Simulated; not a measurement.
# O6BeBa2W, a composed functional: a self-consistent calculation at fixed positions

Program: an electronic-structure code (development build), plane waves with its own PAW datasets. The cell is a known structure type with other elements put in, at an estimated volume. It was generated, and needn't be a real material.

## Input

Lengths are in Å, energies in eV and positions fractional. Keys for the starting density, mixing and convergence are left out.

```yaml
crystal:
  lattice:
    - [0.0, 4.13660907, 4.13660907]
    - [4.13660907, 0.0, 4.13660907]
    - [4.13660907, 4.13660907, 0.0]
  atoms:
    - { symbol: O, position: [0.75, 0.25, 0.25] }
    - { symbol: O, position: [0.25, 0.75, 0.25] }
    - { symbol: O, position: [0.25, 0.75, 0.75] }
    - { symbol: O, position: [0.75, 0.25, 0.75] }
    - { symbol: O, position: [0.25, 0.25, 0.75] }
    - { symbol: O, position: [0.75, 0.75, 0.25] }
    - { symbol: Be, position: [0.5, 0.5, 0.5] }
    - { symbol: Ba, position: [0.25, 0.25, 0.25] }
    - { symbol: Ba, position: [0.75, 0.75, 0.75] }
    - { symbol: W, position: [0.0, 0.0, 0.0] }
kpoints:
  mp_grid: { grid: [4, 4, 4], shift: [0.0, 0.0, 0.0] }
magnetization:
  spin_polarized: false
scf:
  occupations: { method: gaussian, width: 0.1248 }
  lower_state_search: "off"
hamiltonian:
  pseudopotentials: { kind: paw }
  xc: { exchange: { rpw86: 0.13, b88: 0.87 }, correlation: pbesol }
basis:
  ecutwfc: 420
```

## Result

- Free energy: -25943.8798 eV per cell, -2594.3880 eV per atom (its zero depends on the PAW datasets)
- Energy extrapolated to zero smearing: -25943.8798 eV per cell
- Valence electrons: 72
- k-points at the start of the run: 8
- Spin: not polarised

Electrons near each atom are the smooth valence density's integral over a sphere (radii in Å: O 0.95, Be 1.31, Ba 1.40, W 1.40). The spheres may overlap, only waves up to 11 Å⁻¹ are summed, and the values aren't ionic charges.

| Atom | Electrons |
|---|---|
| O 1 | 5.62 |
| O 2 | 5.62 |
| O 3 | 5.62 |
| O 4 | 5.62 |
| O 5 | 5.62 |
| O 6 | 5.62 |
| Be 7 | 1.56 |
| Ba 8 | 7.37 |
| Ba 9 | 7.37 |
| W 10 | 12.44 |

Long-wave Fourier components of the smooth valence density, as its integral over the cell times exp(-iG·r), in electrons:

| h k l | d, Å | Re | Im |
|---|---|---|---|
| 0 0 1 | 4.777 | 9.24 | 0.00 |
| 0 1 0 | 4.777 | 9.24 | 0.00 |
| 1 0 0 | 4.777 | 9.24 | 0.00 |
| 1 1 1 | 4.777 | 9.24 | 0.00 |
| 0 1 1 | 4.137 | 9.77 | 0.00 |
| 1 0 1 | 4.137 | 9.77 | 0.00 |
| 1 1 0 | 4.137 | 9.77 | 0.00 |
| 1 2 1 | 2.925 | 4.86 | 0.00 |
| 2 1 1 | 2.925 | 4.86 | 0.00 |
| 0 1 -1 | 2.925 | 4.86 | 0.00 |
| 1 0 -1 | 2.925 | 4.86 | 0.00 |
| 1 1 2 | 2.925 | 4.86 | 0.00 |
| 1 -1 0 | 2.925 | 4.86 | 0.00 |
| 0 1 2 | 2.494 | 5.47 | 0.00 |

This state isn't known to be the ground state.
